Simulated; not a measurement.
# B10Tb5, PBE: a self-consistent calculation at fixed positions

Program: an electronic-structure code (development build), plane waves with its own PAW datasets. The cell is a slab in vacuum. It was generated, and needn't be a real material.

## Input

Lengths are in Å, energies in eV and positions fractional. Keys for the starting density, mixing and convergence are left out.

```yaml
crystal:
  lattice:
    - [3.281353, 0.0, 0.0]
    - [0.039891, 3.779927, 0.0]
    - [0.0, 0.0, 24.833755]
  atoms:
    - { symbol: B, position: [0.435554, 0.500498, 0.058448] }
    - { symbol: B, position: [0.850632, 0.505646, 0.170416] }
    - { symbol: B, position: [0.32806, 0.51373, 0.291418] }
    - { symbol: B, position: [0.833561, 0.563487, 0.406253] }
    - { symbol: B, position: [0.283932, 0.571214, 0.519379] }
    - { symbol: B, position: [0.888625, 0.50232, 0.091696] }
    - { symbol: B, position: [0.325647, 0.514976, 0.212048] }
    - { symbol: B, position: [0.851864, 0.499228, 0.326947] }
    - { symbol: B, position: [0.302377, 0.551841, 0.442961] }
    - { symbol: B, position: [0.798231, 0.542252, 0.560257] }
    - { symbol: Tb, position: [0.933767, 0.995197, 0.021146] }
    - { symbol: Tb, position: [0.375963, 0.021516, 0.135782] }
    - { symbol: Tb, position: [0.86756, 0.017893, 0.250468] }
    - { symbol: Tb, position: [0.330099, 0.016403, 0.371923] }
    - { symbol: Tb, position: [0.784409, 0.030828, 0.482727] }
kpoints:
  mp_grid: { grid: [6, 5, 1], shift: [0.5, 0.5, 0.0] }
magnetization:
  spin_polarized: false
scf:
  occupations: { method: fermi_dirac }
  lower_state_search: "off"
hamiltonian:
  pseudopotentials: { kind: paw }
  xc: pbe
basis:
  ecutwfc: 420
```

## Result

- Free energy: -51254.2820 eV per cell, -3416.9521 eV per atom (its zero depends on the PAW datasets)
- Energy extrapolated to zero smearing: -51252.5441 eV per cell
- Valence electrons: 125
- k-points at the start of the run: 15
- Spin: not polarised

Electrons near each atom are the smooth valence density's integral over a sphere (radii in Å: B 1.15, Tb 1.40). The spheres may overlap, only waves up to 11 Å⁻¹ are summed, and the values aren't ionic charges.

| Atom | Electrons |
|---|---|
| B 1 | 2.94 |
| B 2 | 2.90 |
| B 3 | 2.94 |
| B 4 | 3.00 |
| B 5 | 2.82 |
| B 6 | 3.05 |
| B 7 | 2.89 |
| B 8 | 2.93 |
| B 9 | 3.03 |
| B 10 | 2.38 |
| Tb 11 | 17.04 |
| Tb 12 | 17.14 |
| Tb 13 | 17.11 |
| Tb 14 | 17.16 |
| Tb 15 | 17.13 |

Long-wave Fourier components of the smooth valence density, as the integral over the cell of the density times exp(-iG·r), in electrons:

| h k l | d, Å | Re | Im |
|---|---|---|---|
| 0 0 1 | 24.834 | -6.53 | -66.0 |
| 0 0 2 | 12.417 | 17.2 | -3.33 |
| 0 0 3 | 8.278 | -5.36 | -18.6 |
| 0 0 4 | 6.208 | 13.6 | -2.55 |
| 0 0 5 | 4.967 | 0.43 | -7.30 |
| 0 0 6 | 4.139 | 12.2 | -5.29 |
| 0 1 0 | 3.780 | 49.3 | -3.93 |
| 0 1 1 | 3.737 | -0.92 | -26.8 |
| 0 1 -1 | 3.737 | 5.84 | 27.6 |
| 0 1 2 | 3.616 | 8.04 | 2.32 |
| 0 1 -2 | 3.616 | 8.54 | 0.09 |
| 0 0 7 | 3.548 | 0.97 | 4.25 |
| 0 1 3 | 3.438 | 0.10 | -8.31 |
| 0 1 -3 | 3.438 | 1.46 | 12.4 |

This state isn't known to be the ground state. Spin polarisation was switched off, and a magnetic state may lie much lower.
